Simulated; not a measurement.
# Zn12Co, r2SCAN: a self-consistent calculation at fixed positions

Program: an electronic-structure code (development build), plane waves with its own PAW datasets. The cell is a crystal's, with a point defect. It was generated, and needn't be a real material.

## Input

Lengths are in Å, energies in eV and positions fractional. Keys for the starting density, mixing and convergence are left out.

```yaml
crystal:
  lattice:
    - [3.414337, 3.854558, 4.001329]
    - [3.338962, -3.78223, 4.00225]
    - [3.04711, 0.030389, -4.269968]
  atoms:
    - { symbol: Zn, position: [0.232106, 0.641054, 0.701506] }
    - { symbol: Zn, position: [0.626789, 0.216082, 0.679207] }
    - { symbol: Zn, position: [0.803533, 0.348536, 0.340162] }
    - { symbol: Co, position: [0.025488, 0.99146, 0.521606] }
    - { symbol: Zn, position: [0.35529, 0.005563, 0.800435] }
    - { symbol: Zn, position: [0.989166, 0.643304, 0.19673] }
    - { symbol: Zn, position: [0.65304, 0.990271, 0.189769] }
    - { symbol: Zn, position: [0.99413, 0.360982, 0.801019] }
    - { symbol: Zn, position: [0.20427, 0.213838, 0.352864] }
    - { symbol: Zn, position: [0.782955, 0.772438, 0.630729] }
    - { symbol: Zn, position: [0.591536, 0.630693, 0.928381] }
    - { symbol: Zn, position: [0.414594, 0.379172, 0.072839] }
    - { symbol: Zn, position: [0.006639, 0.993879, 0.995886] }
kpoints:
  mp_grid: { grid: [3, 3, 4], shift: [0.0, 0.0, 0.0] }
magnetization:
  spin_polarized: false
scf:
  occupations: { method: fermi_dirac }
  lower_state_search: "off"
hamiltonian:
  pseudopotentials: { kind: paw }
  xc: r2scan
basis:
  ecutwfc: 500
```

## Result

- Free energy: -45038.7070 eV per cell, -3464.5159 eV per atom (its zero depends on the PAW datasets)
- Energy extrapolated to zero smearing: -45038.6393 eV per cell
- Valence electrons: 161
- k-points at the start of the run: 19
- Spin: not polarised

Electrons near each atom are the smooth valence density's integral over a sphere (radii in Å: Zn 1.40, Co 1.39). The spheres may overlap, only waves up to 11 Å⁻¹ are summed, and the values aren't ionic charges.

| Atom | Electrons |
|---|---|
| Zn 1 | 11.31 |
| Zn 2 | 11.27 |
| Zn 3 | 11.39 |
| Co 4 | 16.82 |
| Zn 5 | 11.48 |
| Zn 6 | 11.35 |
| Zn 7 | 11.44 |
| Zn 8 | 11.42 |
| Zn 9 | 11.32 |
| Zn 10 | 11.25 |
| Zn 11 | 11.44 |
| Zn 12 | 11.31 |
| Zn 13 | 11.44 |

Long-wave Fourier components of the smooth valence density, as its integral over the cell times exp(-iG·r), in electrons:

| h k l | d, Å | Re | Im |
|---|---|---|---|
| 1 0 0 | 6.150 | 19.2 | 6.25 |
| 0 1 0 | 6.053 | 12.4 | -8.57 |
| 0 0 1 | 5.082 | 1.25 | 12.3 |
| 1 1 0 | 5.073 | 3.87 | 3.74 |
| 0 1 -1 | 4.240 | -1.57 | 3.11 |
| 1 0 -1 | 4.213 | -26.4 | 3.89 |
| 1 1 -1 | 4.139 | -14.8 | -7.60 |
| 1 -1 0 | 3.818 | 13.2 | -6.51 |
| 1 0 1 | 3.677 | -11.6 | -9.05 |
| 0 1 1 | 3.618 | -22.3 | 7.56 |
| 1 1 1 | 3.214 | 4.30 | 8.73 |
| 2 1 0 | 3.111 | 6.89 | -10.9 |
| 1 -1 1 | 3.075 | 1.03 | -2.29 |
| 2 0 0 | 3.075 | 10.1 | -9.26 |

This state isn't known to be the ground state.
